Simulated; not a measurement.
# As2O5B3Ba6, r2SCAN: a self-consistent calculation at fixed positions

Program: an electronic-structure code (development build), plane waves with its own PAW datasets. The cell is a crystal's, with a point defect. It was generated, and needn't be a real material.

## Input

Lengths are in Å, energies in eV and positions fractional. Keys for the starting density, mixing and convergence are left out.

```yaml
crystal:
  lattice:
    - [5.615241, -0.00768, 0.003086]
    - [-2.814272, 4.875606, -0.00113]
    - [0.007595, 0.001174, 13.81375]
  atoms:
    - { symbol: As, position: [0.005476, 0.001437, 0.99978] }
    - { symbol: As, position: [0.003143, 0.002146, 0.501416] }
    - { symbol: O, position: [0.521363, 0.044945, 0.250675] }
    - { symbol: O, position: [0.475162, 0.520385, 0.75151] }
    - { symbol: O, position: [0.948761, 0.474255, 0.252155] }
    - { symbol: O, position: [0.472173, 0.970808, 0.748981] }
    - { symbol: B, position: [0.526036, 0.478452, 0.250035] }
    - { symbol: O, position: [0.037762, 0.515368, 0.74179] }
    - { symbol: Ba, position: [0.312776, 0.657534, 0.097003] }
    - { symbol: Ba, position: [0.684518, 0.344206, 0.593895] }
    - { symbol: Ba, position: [0.333903, 0.665343, 0.3974] }
    - { symbol: Ba, position: [0.658452, 0.331856, 0.897642] }
    - { symbol: B, position: [0.32878, 0.652354, 0.750558] }
    - { symbol: B, position: [0.659249, 0.329464, 0.24968] }
    - { symbol: Ba, position: [0.00311, 0.00713, 0.249489] }
    - { symbol: Ba, position: [0.993692, 0.994424, 0.747483] }
kpoints:
  mp_grid: { grid: [4, 4, 2], shift: [0.5, 0.0, 0.5] }
magnetization:
  spin_polarized: false
scf:
  occupations: { method: fermi_dirac }
  lower_state_search: "off"
hamiltonian:
  pseudopotentials: { kind: paw }
  xc: r2scan
total_charge: -1
basis:
  ecutwfc: 500
```

## Result

- Free energy: -48836.7660 eV per cell, -3052.2979 eV per atom (its zero depends on the PAW datasets)
- Energy extrapolated to zero smearing: -48836.7102 eV per cell
- Valence electrons: 130
- k-points at the start of the run: 16
- Spin: not polarised

Electrons near each atom are the smooth valence density's integral over a sphere (radii in Å: As 1.40, O 0.95, B 1.15, Ba 1.40). The spheres may overlap, only waves up to 11 Å⁻¹ are summed, and the values aren't ionic charges.

| Atom | Electrons |
|---|---|
| As 1 | 14.06 |
| As 2 | 14.07 |
| O 3 | 5.86 |
| O 4 | 5.90 |
| O 5 | 5.84 |
| O 6 | 5.75 |
| B 7 | 3.20 |
| O 8 | 5.85 |
| Ba 9 | 7.39 |
| Ba 10 | 7.36 |
| Ba 11 | 7.41 |
| Ba 12 | 7.36 |
| B 13 | 4.67 |
| B 14 | 4.94 |
| Ba 15 | 7.44 |
| Ba 16 | 7.41 |

Long-wave Fourier components of the smooth valence density, as its integral over the cell times exp(-iG·r), in electrons:

| h k l | d, Å | Re | Im |
|---|---|---|---|
| 0 0 1 | 13.814 | -0.60 | 2.85 |
| 0 0 2 | 6.907 | -14.4 | -0.42 |
| 0 1 0 | 4.872 | 15.1 | -1.02 |
| 1 -1 0 | 4.871 | 9.63 | -0.45 |
| 1 0 0 | 4.859 | 16.7 | -1.09 |
| 0 0 3 | 4.605 | 0.97 | -2.33 |
| 1 -1 1 | 4.595 | 4.37 | 2.92 |
| 0 1 1 | 4.595 | 3.48 | -2.69 |
| 0 1 -1 | 4.594 | -2.86 | 2.62 |
| 1 -1 -1 | 4.592 | -3.50 | -3.78 |
| 1 0 1 | 4.585 | -3.96 | -3.60 |
| 1 0 -1 | 4.582 | 2.91 | 1.46 |
| 1 -1 2 | 3.982 | 25.6 | 0.01 |
| 0 1 2 | 3.981 | 19.7 | 0.58 |

This state isn't known to be the ground state.
